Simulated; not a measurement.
# Li4Mn2Ge2O8, PBE +U: a self-consistent calculation at fixed positions

Program: an electronic-structure code (development build), plane waves with its own PAW datasets. The cell is a known structure type with other elements put in, then strained and with its atoms displaced. It was generated, and needn't be a real material.

## Input

Lengths are in Å, energies in eV and positions fractional. Keys for the starting density, mixing and convergence are left out.

```yaml
crystal:
  lattice:
    - [6.543338, -0.046689, -0.059341]
    - [-0.039696, 5.48369, 0.065187]
    - [-0.046701, 0.060339, 4.991713]
  atoms:
    - { symbol: Li, position: [0.752984, 0.830112, 0.996418] }
    - { symbol: Li, position: [0.750862, 0.164521, 0.507813] }
    - { symbol: Li, position: [0.266127, 0.82981, 0.98993] }
    - { symbol: Li, position: [0.250404, 0.175345, 0.482187] }
    - { symbol: Mn, position: [0.492506, 0.335403, 0.992251] }
    - { symbol: Mn, position: [0.996348, 0.662581, 0.484031] }
    - { symbol: Ge, position: [0.994347, 0.338283, 0.990276] }
    - { symbol: Ge, position: [0.501241, 0.690903, 0.472624] }
    - { symbol: O, position: [0.505984, 0.674191, 0.164266] }
    - { symbol: O, position: [8.0e-06, 0.320584, 0.671814] }
    - { symbol: O, position: [0.503553, 0.405559, 0.584763] }
    - { symbol: O, position: [0.988731, 0.630447, 0.057129] }
    - { symbol: O, position: [0.784304, 0.172483, 0.0769] }
    - { symbol: O, position: [0.716113, 0.796157, 0.621499] }
    - { symbol: O, position: [0.20859, 0.174196, 0.109966] }
    - { symbol: O, position: [0.286651, 0.795237, 0.605922] }
kpoints:
  mp_grid: { grid: [3, 4, 4], shift: [0.0, 0.0, 0.0] }
magnetization:
  spin_polarized: false
scf:
  occupations: { method: fermi_dirac, width: 0.0896 }
  lower_state_search: "off"
hamiltonian:
  pseudopotentials: { kind: paw }
  xc: pbe
  hubbard:
    projectors: all-electron-ortho-atomic
    sites: [{ species: Mn, l: d, u_eff: 1.36 }]
basis:
  ecutwfc: 420
```

## Result

- Free energy: -21743.4303 eV per cell, -1358.9644 eV per atom (its zero depends on the PAW datasets)
- Energy extrapolated to zero smearing: -21743.3236 eV per cell
- Valence electrons: 118
- k-points at the start of the run: 26
- Spin: not polarised

Electrons near each atom are the smooth valence density's integral over a sphere (radii in Å: Li 1.40, Mn 1.40, Ge 1.40, O 0.95). The spheres may overlap, only waves up to 11 Å⁻¹ are summed, and the values aren't ionic charges.

| Atom | Electrons |
|---|---|
| Li 1 | 3.83 |
| Li 2 | 3.10 |
| Li 3 | 3.42 |
| Li 4 | 3.34 |
| Mn 5 | 14.30 |
| Mn 6 | 14.29 |
| Ge 7 | 16.25 |
| Ge 8 | 16.84 |
| O 9 | 5.98 |
| O 10 | 5.91 |
| O 11 | 5.84 |
| O 12 | 5.84 |
| O 13 | 5.79 |
| O 14 | 5.82 |
| O 15 | 5.75 |
| O 16 | 5.81 |

Eigenvalues of the Hubbard occupation matrices (for one spin):

- Mn 5 3d: 0.13 0.15 0.53 0.98 0.99
- Mn 6 3d: 0.12 0.14 0.56 0.98 0.99

Long-wave Fourier components of the smooth valence density, as its integral over the cell times exp(-iG·r), in electrons:

| h k l | d, Å | Re | Im |
|---|---|---|---|
| 1 0 0 | 6.542 | -0.01 | 1.08 |
| 0 1 0 | 5.482 | -24.7 | 2.60 |
| 0 0 1 | 4.990 | 1.65 | 0.30 |
| 1 -1 0 | 4.231 | 0.40 | 6.05 |
| 1 1 0 | 4.173 | -1.48 | -6.59 |
| 1 0 -1 | 4.003 | 6.83 | -1.66 |
| 1 0 1 | 3.933 | 4.37 | 3.23 |
| 0 1 1 | 3.735 | 3.11 | -36.2 |
| 0 1 -1 | 3.647 | -2.41 | -34.1 |
| 1 -1 -1 | 3.276 | -0.35 | 1.50 |
| 2 0 0 | 3.271 | 35.4 | 2.44 |
| 1 1 1 | 3.212 | -1.68 | 1.10 |
| 1 1 -1 | 3.191 | 0.38 | 2.20 |
| 1 -1 1 | 3.180 | -1.09 | -3.53 |

This state isn't known to be the ground state.
